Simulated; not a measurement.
# TmS2, LDA: a self-consistent calculation at fixed positions

Program: an electronic-structure code (development build), plane waves with its own PAW datasets. The system is an isolated atom, molecule or cluster in a periodic box.

## Input

Lengths are in Å, energies in eV and positions fractional. Keys for the starting density, mixing and convergence are left out.

```yaml
crystal:
  lattice:
    - [10.605841, 0.0, 0.0]
    - [0.0, 8.961558, 0.0]
    - [0.0, 0.0, 10.052896]
  atoms:
    - { symbol: Tm, position: [0.589278775, 0.521130727, 0.382521385], spin: 2 }
    - { symbol: S, position: [0.362578294, 0.570895202, 0.390272954] }
    - { symbol: S, position: [0.637421706, 0.429104798, 0.617478615] }
kpoints:
  mp_grid: { grid: [1, 1, 1], shift: [0.0, 0.0, 0.0] }
magnetization:
  spin_polarized: true
scf:
  occupations: { method: cold, width: 0.038 }
hamiltonian:
  pseudopotentials: { kind: paw }
  xc: lda
basis:
  ecutwfc: 420
```

## Result

- Free energy: -14418.8325 eV per cell, -4806.2775 eV per atom (its zero depends on the PAW datasets)
- Energy extrapolated to zero smearing: -14418.8306 eV per cell
- Valence electrons: 35
- k-points at the start of the run: 1
- Spin: collinear
- Total spin moment of the cell: about 3.0 μB

Electrons near each atom are the smooth valence density's integral over a sphere (radii in Å: Tm 1.40, S 1.32). The spheres may overlap, only waves up to 11 Å⁻¹ are summed, and the values aren't ionic charges. The spin moments are the program's own, from other spheres that don't overlap.

| Atom | Electrons | Spin moment, μB |
|---|---|---|
| Tm 1 | 20.91 | 1.42 |
| S 2 | 5.09 | 0.42 |
| S 3 | 5.03 | 0.52 |

Long-wave Fourier components of the smooth valence density, as its integral over the cell times exp(-iG·r), in electrons:

| h k l | d, Å | Re | Im |
|---|---|---|---|
| 1 0 0 | 10.606 | -25.9 | 11.3 |
| 0 0 1 | 10.053 | -24.8 | -14.1 |
| 0 1 0 | 8.962 | -31.5 | 2.80 |
| 1 0 1 | 7.296 | 20.3 | 3.61 |
| 1 0 -1 | 7.296 | 16.6 | -19.7 |
| 1 1 0 | 6.845 | 25.7 | -13.1 |
| 1 -1 0 | 6.845 | 21.5 | -8.43 |
| 0 1 1 | 6.689 | 27.2 | 11.4 |
| 0 1 -1 | 6.689 | 17.6 | -15.5 |
| 1 1 1 | 5.658 | -24.1 | -0.79 |
| 1 1 -1 | 5.658 | -12.4 | 19.6 |
| 1 -1 1 | 5.658 | -14.6 | -6.08 |
| 1 -1 -1 | 5.658 | -16.2 | 18.1 |
| 2 0 0 | 5.303 | 7.19 | -17.4 |

This state isn't known to be the ground state.
